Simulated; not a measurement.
# Ba2Fe4S6, r2SCAN: a self-consistent calculation at fixed positions

Program: an electronic-structure code (development build), plane waves with its own PAW datasets. The cell is a slab in vacuum. It was generated, and needn't be a real material.

## Input

Lengths are in Å, energies in eV and positions fractional. Keys for the starting density, mixing and convergence are left out.

```yaml
crystal:
  lattice:
    - [5.379033, 0.0, 0.0]
    - [-0.172937, 7.354816, 0.0]
    - [0.0, 0.0, 22.85970766]
  atoms:
    - { symbol: Ba, position: [0.754207, 0.672298, 0.37183328] }
    - { symbol: Ba, position: [0.240667, 0.221466, 0.48081931] }
    - { symbol: Fe, position: [0.011827, 0.723225, 0.5329324] }
    - { symbol: Fe, position: [0.531104, 0.968637, 0.62531994] }
    - { symbol: Fe, position: [0.018728, 0.966391, 0.62441495] }
    - { symbol: Fe, position: [0.510683, 0.714541, 0.53208222] }
    - { symbol: S, position: [0.778674, 0.473466, 0.52840418] }
    - { symbol: S, position: [0.290751, 0.231804, 0.62816672] }
    - { symbol: S, position: [0.262534, 0.763311, 0.45151439] }
    - { symbol: S, position: [0.758549, 0.139671, 0.40138419] }
    - { symbol: S, position: [0.76886, 0.984831, 0.54096119] }
    - { symbol: S, position: [0.284167, 0.71025, 0.61217635] }
kpoints:
  mp_grid: { grid: [4, 3, 1], shift: [0.5, 0.0, 0.0] }
magnetization:
  spin_polarized: false
scf:
  occupations: { method: fermi_dirac }
  lower_state_search: "off"
hamiltonian:
  pseudopotentials: { kind: paw }
  xc: r2scan
efield:
  axis: 3
  dipole_correction: true
  amplitude: -0.059
basis:
  ecutwfc: 500
```

## Result

- Free energy: -35310.2523 eV per cell, -2942.5210 eV per atom (its zero depends on the PAW datasets)
- Energy extrapolated to zero smearing: -35310.0530 eV per cell
- Valence electrons: 120
- k-points at the start of the run: 6
- Spin: not polarised

Electrons near each atom are the smooth valence density's integral over a sphere (radii in Å: Ba 1.40, Fe 1.40, S 1.32). The spheres may overlap, only waves up to 11 Å⁻¹ are summed, and the values aren't ionic charges.

| Atom | Electrons |
|---|---|
| Ba 1 | 7.26 |
| Ba 2 | 7.28 |
| Fe 3 | 15.87 |
| Fe 4 | 15.54 |
| Fe 5 | 15.44 |
| Fe 6 | 15.84 |
| S 7 | 5.30 |
| S 8 | 5.16 |
| S 9 | 5.34 |
| S 10 | 5.14 |
| S 11 | 5.38 |
| S 12 | 5.42 |

Long-wave Fourier components of the smooth valence density, as its integral over the cell times exp(-iG·r), in electrons:

| h k l | d, Å | Re | Im |
|---|---|---|---|
| 0 0 1 | 22.860 | -101 | 26.2 |
| 0 0 2 | 11.430 | 54.7 | -39.5 |
| 0 0 3 | 7.620 | -8.33 | 35.1 |
| 0 1 0 | 7.355 | 24.6 | 34.6 |
| 0 1 1 | 7.001 | -23.2 | -11.9 |
| 0 1 -1 | 7.001 | -9.78 | -50.6 |
| 0 1 2 | 6.185 | 10.4 | -3.07 |
| 0 1 -2 | 6.185 | -16.2 | 48.5 |
| 0 0 4 | 5.715 | -15.5 | -19.0 |
| 1 0 0 | 5.378 | -0.14 | 1.35 |
| 0 1 3 | 5.292 | 3.01 | 1.83 |
| 0 1 -3 | 5.292 | 40.7 | -28.4 |
| 1 0 1 | 5.235 | 8.42 | -1.88 |
| 1 0 -1 | 5.235 | -9.07 | 0.67 |

This state isn't known to be the ground state.
